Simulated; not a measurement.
# PdNiPt2, PBE: a self-consistent calculation at fixed positions

Program: an electronic-structure code (development build), plane waves with its own PAW datasets. The cell is a known structure type with other elements put in, then strained and with its atoms displaced. It was generated, and needn't be a real material.

## Input

Lengths are in Å, energies in eV and positions fractional. Keys for the starting density, mixing and convergence are left out.

```yaml
crystal:
  lattice:
    - [1.617565, 2.852343, 0.024108]
    - [-1.623125, 2.855553, -0.029363]
    - [0.11387, -1.908988, 6.720758]
  atoms:
    - { symbol: Pd, position: [0.957019, 0.029054, 0.974899] }
    - { symbol: Ni, position: [0.467986, 0.546929, 0.499803] }
    - { symbol: Pt, position: [0.117004, 0.122877, 0.314862] }
    - { symbol: Pt, position: [0.8474, 0.886127, 0.663802] }
kpoints:
  mp_grid: { grid: [6, 6, 3], shift: [0.0, 0.5, 0.5] }
magnetization:
  spin_polarized: false
scf:
  occupations: { method: fermi_dirac }
  lower_state_search: "off"
hamiltonian:
  pseudopotentials: { kind: paw }
  xc: pbe
basis:
  ecutwfc: 420
```

## Result

- Free energy: -37851.7798 eV per cell, -9462.9450 eV per atom (its zero depends on the PAW datasets)
- Energy extrapolated to zero smearing: -37851.7053 eV per cell
- Valence electrons: 72
- k-points at the start of the run: 54
- Spin: not polarised

Electrons near each atom are the smooth valence density's integral over a sphere (radii in Å: Pd 1.40, Ni 1.38, Pt 1.40). The spheres may overlap, only waves up to 11 Å⁻¹ are summed, and the values aren't ionic charges.

| Atom | Electrons |
|---|---|
| Pd 1 | 17.82 |
| Ni 2 | 19.55 |
| Pt 3 | 17.36 |
| Pt 4 | 17.88 |

Long-wave Fourier components of the smooth valence density, as its integral over the cell times exp(-iG·r), in electrons:

| h k l | d, Å | Re | Im |
|---|---|---|---|
| 0 0 1 | 6.716 | -15.4 | 1.54 |
| 0 0 2 | 3.358 | 12.6 | 2.12 |
| 1 1 -1 | 2.826 | 16.2 | 0.78 |
| 1 0 0 | 2.799 | 11.0 | 1.79 |
| 0 1 0 | 2.781 | 12.9 | 1.40 |
| 1 1 0 | 2.745 | 23.2 | -0.29 |
| 0 1 -1 | 2.736 | 27.7 | -7.82 |
| 1 0 -1 | 2.692 | 30.1 | 4.04 |
| 1 0 1 | 2.487 | 3.97 | 3.48 |
| 1 1 -2 | 2.485 | 7.49 | -2.68 |
| 0 1 1 | 2.430 | 4.91 | -4.35 |
| 0 1 -2 | 2.343 | -19.0 | 1.66 |
| 1 1 1 | 2.327 | -17.0 | 1.19 |
| 1 0 -2 | 2.278 | -18.1 | -2.38 |

This state isn't known to be the ground state.
